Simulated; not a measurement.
# Ir4Nb4, r2SCAN with spin-orbit coupling: a self-consistent calculation at fixed positions

Program: an electronic-structure code (development build), plane waves with its own PAW datasets. The cell is strained, with displaced atoms. It was generated, and needn't be a real material.

## Input

Lengths are in Å, energies in eV and positions fractional. Keys for the starting density, mixing and convergence are left out.

```yaml
crystal:
  lattice:
    - [3.995132, 0.02574, -0.005531]
    - [0.02574, 3.971794, 0.001093]
    - [-0.010611, 0.002098, 7.620056]
  atoms:
    - { symbol: Ir, position: [0.015856, 0.99287, 0.995625] }
    - { symbol: Ir, position: [0.023208, 0.987298, 0.493839] }
    - { symbol: Nb, position: [0.00758, 0.496817, 0.250234] }
    - { symbol: Nb, position: [0.984797, 0.494658, 0.757092] }
    - { symbol: Nb, position: [0.532803, 0.002887, 0.247694] }
    - { symbol: Nb, position: [0.490832, 0.989339, 0.750458] }
    - { symbol: Ir, position: [0.497071, 0.494236, 0.995785] }
    - { symbol: Ir, position: [0.498844, 0.525325, 0.509997] }
kpoints:
  mp_grid: { grid: [5, 5, 3], shift: [0.5, 0.0, 0.0] }
magnetization:
  noncollinear: true
  spin_orbit: true
scf:
  occupations: { method: gaussian, width: 0.0428 }
hamiltonian:
  pseudopotentials: { kind: paw_fr }
  xc: r2scan
basis:
  ecutwfc: 500
```

## Result

- Free energy: -65932.6606 eV per cell, -8241.5826 eV per atom (its zero depends on the PAW datasets)
- Energy extrapolated to zero smearing: -65932.6576 eV per cell
- Valence electrons: 120
- k-points at the start of the run: 38
- Spin: spinor wavefunctions, with every site's spin moment under 0.01 μB

Electrons near each atom are the smooth valence density's integral over a sphere (radii in Å: Ir 1.40, Nb 1.40). The spheres may overlap, only waves up to 11 Å⁻¹ are summed, and the values aren't ionic charges.

| Atom | Electrons |
|---|---|
| Ir 1 | 16.35 |
| Ir 2 | 16.31 |
| Nb 3 | 11.63 |
| Nb 4 | 11.70 |
| Nb 5 | 11.63 |
| Nb 6 | 11.72 |
| Ir 7 | 16.35 |
| Ir 8 | 16.32 |

Long-wave Fourier components of the smooth valence density, as the integral over the cell of the density times exp(-iG·r), in electrons:

| h k l | d, Å | Re | Im |
|---|---|---|---|
| 0 0 1 | 7.620 | 0.73 | 1.21 |
| 1 0 0 | 3.995 | -0.04 | -1.65 |
| 0 1 0 | 3.971 | 0.10 | 3.03 |
| 0 0 2 | 3.810 | 14.2 | 1.33 |
| 1 0 -1 | 3.542 | -0.68 | 1.81 |
| 1 0 1 | 3.534 | 1.20 | -0.90 |
| 0 1 1 | 3.523 | -0.99 | -3.80 |
| 0 1 -1 | 3.521 | 0.33 | -1.49 |
| 1 1 0 | 2.835 | 12.4 | -2.10 |
| 1 -1 0 | 2.799 | 11.9 | -0.79 |
| 1 0 -2 | 2.761 | -0.32 | -6.26 |
| 1 0 2 | 2.753 | -0.03 | -1.06 |
| 0 1 2 | 2.750 | 0.24 | 3.40 |
| 0 1 -2 | 2.749 | -0.02 | 1.11 |

This state isn't known to be the ground state.
